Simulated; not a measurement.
# NaO2Rh, PBE with spin-orbit coupling: a self-consistent calculation at fixed positions

Program: an electronic-structure code (development build), plane waves with its own PAW datasets. The cell is strained, with displaced atoms. It was generated, and needn't be a real material.

## Input

Lengths are in Å, energies in eV and positions fractional. Keys for the starting density, mixing and convergence are left out.

```yaml
crystal:
  lattice:
    - [3.072943, -0.042366, -0.001326]
    - [-1.573161, 2.707688, 0.051516]
    - [0.022244, -1.692868, 5.2291]
  atoms:
    - { symbol: Na, position: [0.058078, 0.992623, 0.004028] }
    - { symbol: O, position: [0.259109, 0.462772, 0.688408] }
    - { symbol: O, position: [0.743535, 0.499519, 0.291203] }
    - { symbol: Rh, position: [0.479491, 0.975077, 0.480613], spin: 1, spin_axis: [0.00405, -0.308, 0.95138] }
kpoints:
  mp_grid: { grid: [7, 7, 4], shift: [0.0, 0.5, 0.0] }
magnetization:
  noncollinear: true
  spin_orbit: true
scf:
  occupations: { method: gaussian, width: 0.2266 }
hamiltonian:
  pseudopotentials: { kind: paw_fr }
  xc: pbe
basis:
  ecutwfc: 420
```

## Result

- Free energy: -9025.3301 eV per cell, -2256.3325 eV per atom (its zero depends on the PAW datasets)
- Energy extrapolated to zero smearing: -9025.3301 eV per cell
- Valence electrons: 38
- k-points at the start of the run: 196
- Spin: spinor wavefunctions, with every site's spin moment under 0.01 μB

Electrons near each atom are the smooth valence density's integral over a sphere (radii in Å: Na 1.40, O 0.95, Rh 1.40). The spheres may overlap, only waves up to 11 Å⁻¹ are summed, and the values aren't ionic charges.

| Atom | Electrons |
|---|---|
| Na 1 | 8.51 |
| O 2 | 5.66 |
| O 3 | 5.71 |
| Rh 4 | 16.67 |

Long-wave Fourier components of the smooth valence density, as the integral over the cell of the density times exp(-iG·r), in electrons:

| h k l | d, Å | Re | Im |
|---|---|---|---|
| 0 0 1 | 5.260 | -9.78 | -2.15 |
| 1 -1 0 | 2.668 | -2.46 | -2.44 |
| 0 0 2 | 2.630 | 8.90 | 1.12 |
| 0 1 -1 | 2.630 | -1.55 | 0.21 |
| 1 0 0 | 2.607 | -3.85 | -3.43 |
| 0 1 0 | 2.571 | 7.50 | 0.80 |
| 1 -1 1 | 2.539 | 6.92 | -1.27 |
| 1 0 -1 | 2.486 | 7.50 | -1.46 |
| 1 -1 -1 | 2.247 | 19.2 | -4.53 |
| 1 0 1 | 2.210 | 19.3 | 0.12 |
| 0 1 -2 | 2.182 | 19.0 | -0.18 |
| 0 1 1 | 2.084 | 1.17 | -1.38 |
| 1 -1 2 | 2.032 | 0.86 | -3.87 |
| 1 0 -2 | 2.005 | 2.14 | -1.41 |

This state isn't known to be the ground state.
